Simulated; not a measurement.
# Se6K4, a composed functional: a self-consistent calculation at fixed positions

Program: an electronic-structure code (development build), plane waves with its own PAW datasets. The cell is disordered. It was generated, and needn't be a real material.

## Input

Lengths are in Å, energies in eV and positions fractional. Keys for the starting density, mixing and convergence are left out.

```yaml
crystal:
  lattice:
    - [7.477246, -1.811079, 0.646343]
    - [-1.614082, 6.753623, 1.712276]
    - [0.083175, 0.747089, 7.268825]
  atoms:
    - { symbol: Se, position: [0.379221, 0.1306, 0.575464] }
    - { symbol: Se, position: [0.409149, 0.96203, 0.955772] }
    - { symbol: Se, position: [0.054026, 0.773434, 0.863597] }
    - { symbol: Se, position: [0.468188, 0.741973, 0.688299] }
    - { symbol: K, position: [0.621013, 0.652822, 0.1025] }
    - { symbol: K, position: [0.762894, 0.536678, 0.610991] }
    - { symbol: K, position: [0.691917, 0.141276, 0.239896] }
    - { symbol: K, position: [0.161609, 0.097088, 0.216284] }
    - { symbol: Se, position: [0.092366, 0.577324, 0.25683] }
    - { symbol: Se, position: [0.081355, 0.41417, 0.827885] }
kpoints:
  mp_grid: { grid: [3, 3, 3], shift: [0.5, 0.5, 0.5] }
magnetization:
  spin_polarized: false
scf:
  occupations: { method: gaussian, width: 0.0937 }
  lower_state_search: "off"
hamiltonian:
  pseudopotentials: { kind: paw }
  xc: { exchange: { rpw86: 0.21, b88: 0.79 }, correlation: pbe }
basis:
  ecutwfc: 420
```

## Result

- Free energy: -39091.9051 eV per cell, -3909.1905 eV per atom (its zero depends on the PAW datasets)
- Energy extrapolated to zero smearing: -39091.8928 eV per cell
- Valence electrons: 132
- k-points at the start of the run: 14
- Spin: not polarised

Electrons near each atom are the smooth valence density's integral over a sphere (radii in Å: Se 1.40, K 1.40). The spheres may overlap, only waves up to 11 Å⁻¹ are summed, and the values aren't ionic charges.

| Atom | Electrons |
|---|---|
| Se 1 | 14.86 |
| Se 2 | 14.82 |
| Se 3 | 14.77 |
| Se 4 | 14.79 |
| K 5 | 7.84 |
| K 6 | 7.86 |
| K 7 | 7.85 |
| K 8 | 7.84 |
| Se 9 | 14.79 |
| Se 10 | 14.74 |

Long-wave Fourier components of the smooth valence density, as its integral over the cell times exp(-iG·r), in electrons:

| h k l | d, Å | Re | Im |
|---|---|---|---|
| 1 0 0 | 6.793 | -2.21 | -27.7 |
| 0 0 1 | 6.683 | 13.6 | 19.0 |
| 1 -1 0 | 6.131 | -31.9 | -11.6 |
| 0 1 0 | 5.950 | -0.82 | 18.4 |
| 0 1 1 | 5.722 | -9.23 | 13.3 |
| 1 0 1 | 5.483 | 22.9 | -15.2 |
| 1 -1 -1 | 5.019 | -11.0 | 7.98 |
| 1 0 -1 | 4.269 | 3.02 | 3.36 |
| 1 -1 1 | 4.142 | -9.61 | 2.79 |
| 1 1 1 | 3.930 | 16.5 | -8.75 |
| 2 -1 0 | 3.826 | -10.8 | 7.90 |
| 0 1 -1 | 3.760 | 16.0 | 13.5 |
| 1 1 0 | 3.695 | -30.4 | -11.2 |
| 0 1 2 | 3.589 | 18.0 | -7.60 |

This state isn't known to be the ground state.
